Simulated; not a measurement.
# Tl4Sb4S8, r2SCAN: a self-consistent calculation at fixed positions

Program: an electronic-structure code (development build), plane waves with its own PAW datasets. The cell matches entry 9007704 of the Crystallography Open Database, at 0.977 times its volume per atom.

## Input

Lengths are in Å, energies in eV and positions fractional. Keys for the starting density, mixing and convergence are left out.

```yaml
crystal:
  lattice:
    - [6.076452, 0.0, 0.0]
    - [-1.427147, 6.079905, 0.0]
    - [-1.714159, -2.775171, 11.286084]
  atoms:
    - { symbol: Tl, position: [0.5616, 0.3084, 0.6619] }
    - { symbol: Tl, position: [0.4384, 0.6916, 0.3381] }
    - { symbol: Tl, position: [0.1056, 0.2846, 0.918] }
    - { symbol: Tl, position: [0.8944, 0.7154, 0.082] }
    - { symbol: Sb, position: [0.5961, 0.2163, 0.1583] }
    - { symbol: Sb, position: [0.4039, 0.7837, 0.8417] }
    - { symbol: Sb, position: [0.0359, 0.2156, 0.407] }
    - { symbol: Sb, position: [0.9641, 0.7844, 0.593] }
    - { symbol: S, position: [0.412, 0.82, 0.0956] }
    - { symbol: S, position: [0.588, 0.18, 0.9044] }
    - { symbol: S, position: [0.001, 0.222, 0.1769] }
    - { symbol: S, position: [0.999, 0.778, 0.8231] }
    - { symbol: S, position: [0.632, 0.221, 0.3806] }
    - { symbol: S, position: [0.368, 0.779, 0.6194] }
    - { symbol: S, position: [0.985, 0.811, 0.3603] }
    - { symbol: S, position: [0.015, 0.189, 0.6397] }
kpoints:
  mp_grid: { grid: [3, 3, 2], shift: [0.0, 0.0, 0.5] }
magnetization:
  spin_polarized: false
scf:
  occupations: { method: fermi_dirac, width: 0.0221 }
  lower_state_search: "off"
hamiltonian:
  pseudopotentials: { kind: paw }
  xc: r2scan
total_charge: 2
basis:
  ecutwfc: 500
```

## Result

- Free energy: -79097.1492 eV per cell, -4943.5718 eV per atom (its zero depends on the PAW datasets)
- Energy extrapolated to zero smearing: -79097.1372 eV per cell
- Valence electrons: 158
- k-points at the start of the run: 9
- Spin: not polarised

Electrons near each atom are the smooth valence density's integral over a sphere (radii in Å: Tl 1.40, Sb 1.40, S 1.32). The spheres may overlap, only waves up to 11 Å⁻¹ are summed, and the values aren't ionic charges.

| Atom | Electrons |
|---|---|
| Tl 1 | 11.10 |
| Tl 2 | 11.10 |
| Tl 3 | 11.10 |
| Tl 4 | 11.10 |
| Sb 5 | 13.00 |
| Sb 6 | 13.00 |
| Sb 7 | 12.96 |
| Sb 8 | 12.96 |
| S 9 | 5.24 |
| S 10 | 5.24 |
| S 11 | 5.25 |
| S 12 | 5.25 |
| S 13 | 5.27 |
| S 14 | 5.27 |
| S 15 | 5.24 |
| S 16 | 5.24 |

Long-wave Fourier components of the smooth valence density, as its integral over the cell times exp(-iG·r), in electrons:

| h k l | d, Å | Re | Im |
|---|---|---|---|
| 0 0 1 | 11.286 | -0.93 | 0.00 |
| 0 1 0 | 5.904 | 9.54 | 0.00 |
| 0 1 -1 | 5.835 | 8.97 | 0.00 |
| 1 0 0 | 5.796 | 5.30 | 0.00 |
| 0 0 2 | 5.643 | -2.35 | 0.00 |
| 1 0 -1 | 5.634 | -21.4 | 0.00 |
| 1 -1 0 | 4.825 | -8.05 | 0.00 |
| 0 1 1 | 4.783 | -10.4 | 0.00 |
| 1 0 1 | 4.782 | 0.41 | 0.00 |
| 0 1 -2 | 4.675 | -0.44 | 0.00 |
| 1 0 -2 | 4.520 | 0.40 | 0.00 |
| 1 -1 1 | 4.483 | -4.90 | 0.00 |
| 1 -1 -1 | 4.391 | -19.1 | 0.00 |
| 1 1 -1 | 3.820 | -14.6 | 0.00 |

This state isn't known to be the ground state.
